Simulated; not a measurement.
# Ce4Sb4Au4, PBE: a self-consistent calculation at fixed positions

Program: an electronic-structure code (development build), plane waves with its own PAW datasets. The cell is strained, with displaced atoms. It was generated, and needn't be a real material.

## Input

Lengths are in Å, energies in eV and positions fractional. Keys for the starting density, mixing and convergence are left out.

```yaml
crystal:
  lattice:
    - [4.671084, 0.026046, -0.001575]
    - [-2.31298, 4.038925, -0.019378]
    - [-0.005678, -0.083949, 17.017967]
  atoms:
    - { symbol: Ce, position: [0.002989, 0.009021, 0.992556] }
    - { symbol: Ce, position: [0.028249, 0.006437, 0.498394] }
    - { symbol: Sb, position: [0.321362, 0.648314, 0.109848] }
    - { symbol: Sb, position: [0.672816, 0.344369, 0.61167] }
    - { symbol: Sb, position: [0.32061, 0.638683, 0.393797] }
    - { symbol: Sb, position: [0.679455, 0.336835, 0.881838] }
    - { symbol: Au, position: [0.669596, 0.290932, 0.160207] }
    - { symbol: Au, position: [0.314625, 0.669399, 0.667176] }
    - { symbol: Au, position: [0.675606, 0.318967, 0.332075] }
    - { symbol: Au, position: [0.32056, 0.657086, 0.840945] }
    - { symbol: Ce, position: [0.018676, 0.044698, 0.243548] }
    - { symbol: Ce, position: [0.023669, 0.024197, 0.746433] }
kpoints:
  mp_grid: { grid: [5, 5, 1], shift: [0.0, 0.0, 0.0] }
magnetization:
  spin_polarized: false
scf:
  occupations: { method: fermi_dirac }
  lower_state_search: "off"
hamiltonian:
  pseudopotentials: { kind: paw }
  xc: pbe
basis:
  ecutwfc: 420
```

## Result

- Free energy: -104847.1092 eV per cell, -8737.2591 eV per atom (its zero depends on the PAW datasets)
- Energy extrapolated to zero smearing: -104846.5272 eV per cell
- Valence electrons: 184
- k-points at the start of the run: 13
- Spin: not polarised

Electrons near each atom are the smooth valence density's integral over a sphere (radii in Å: Ce 1.40, Sb 1.40, Au 1.40). The spheres may overlap, only waves up to 11 Å⁻¹ are summed, and the values aren't ionic charges.

| Atom | Electrons |
|---|---|
| Ce 1 | 9.26 |
| Ce 2 | 9.28 |
| Sb 3 | 13.19 |
| Sb 4 | 13.18 |
| Sb 5 | 13.18 |
| Sb 6 | 13.22 |
| Au 7 | 17.96 |
| Au 8 | 17.93 |
| Au 9 | 17.89 |
| Au 10 | 17.93 |
| Ce 11 | 9.34 |
| Ce 12 | 9.33 |

Long-wave Fourier components of the smooth valence density, as its integral over the cell times exp(-iG·r), in electrons:

| h k l | d, Å | Re | Im |
|---|---|---|---|
| 0 0 1 | 17.017 | 1.18 | 1.29 |
| 0 0 2 | 8.509 | -23.9 | -0.10 |
| 0 0 3 | 5.672 | -2.32 | -0.19 |
| 0 0 4 | 4.254 | -46.9 | 2.76 |
| 1 0 0 | 4.066 | -17.8 | -4.15 |
| 0 1 0 | 4.052 | -23.4 | -7.31 |
| 1 -1 0 | 4.027 | -29.6 | 3.82 |
| 1 0 -1 | 3.960 | -19.4 | -0.06 |
| 0 1 -1 | 3.950 | 23.2 | 2.51 |
| 1 0 1 | 3.950 | 18.7 | 2.11 |
| 0 1 1 | 3.933 | -20.6 | -3.85 |
| 1 -1 1 | 3.923 | -14.0 | 4.37 |
| 1 -1 -1 | 3.915 | 11.1 | 1.08 |
| 1 0 -2 | 3.677 | 7.70 | -1.48 |

This state isn't known to be the ground state.
